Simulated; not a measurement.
# BiO3, r2SCAN50: a self-consistent calculation at fixed positions

Program: an electronic-structure code (development build), plane waves with its own PAW datasets. The system is an isolated atom, molecule or cluster in a periodic box.

## Input

Lengths are in Å, energies in eV and positions fractional. Keys for the starting density, mixing and convergence are left out.

```yaml
crystal:
  lattice:
    - [14.063927, 0.0, 0.0]
    - [0.0, 14.063927, 0.0]
    - [0.0, 0.0, 14.063927]
  atoms:
    - { symbol: Bi, position: [0.5, 0.5, 0.5] }
    - { symbol: O, position: [0.625652156, 0.5, 0.5] }
    - { symbol: O, position: [0.437173922, 0.608817959, 0.5] }
    - { symbol: O, position: [0.437173922, 0.391182041, 0.5] }
kpoints:
  mp_grid: { grid: [1, 1, 1], shift: [0, 0, 0] }
magnetization:
  spin_polarized: false
scf:
  occupations: { method: fermi_dirac }
hamiltonian:
  pseudopotentials: { kind: paw }
  xc: r2scan50
basis:
  ecutwfc: 500
```

## Result

- Free energy: -14094.2910 eV per cell, -3523.5727 eV per atom (its zero depends on the PAW datasets)
- Valence electrons: 33
- k-points at the start of the run: 1
- Spin: not polarised

Electrons near each atom are the smooth valence density's integral over a sphere (radii in Å: Bi 1.40, O 0.95). The spheres may overlap, only waves up to 11 Å⁻¹ are summed, and the values aren't ionic charges.

| Atom | Electrons |
|---|---|
| Bi 1 | 14.22 |
| O 2 | 5.70 |
| O 3 | 5.70 |
| O 4 | 5.70 |

Long-wave Fourier components of the smooth valence density, as its integral over the cell times exp(-iG·r), in electrons:

| h k l | d, Å | Re | Im |
|---|---|---|---|
| 0 0 1 | 14.064 | -32.3 | 0.00 |
| 0 1 0 | 14.064 | -29.4 | 0.00 |
| 1 0 0 | 14.064 | -29.4 | -0.35 |
| 0 1 1 | 9.945 | 28.7 | 0.00 |
| 0 1 -1 | 9.945 | 28.7 | 0.00 |
| 1 0 1 | 9.945 | 28.8 | 0.34 |
| 1 0 -1 | 9.945 | 28.8 | 0.34 |
| 1 1 0 | 9.945 | 26.1 | -0.73 |
| 1 -1 0 | 9.945 | 26.1 | -0.73 |
| 1 1 1 | 8.120 | -25.6 | 0.71 |
| 1 1 -1 | 8.120 | -25.6 | 0.71 |
| 1 -1 1 | 8.120 | -25.6 | 0.71 |
| 1 -1 -1 | 8.120 | -25.6 | 0.71 |
| 0 0 2 | 7.032 | 30.3 | 0.00 |

This state isn't known to be the ground state.
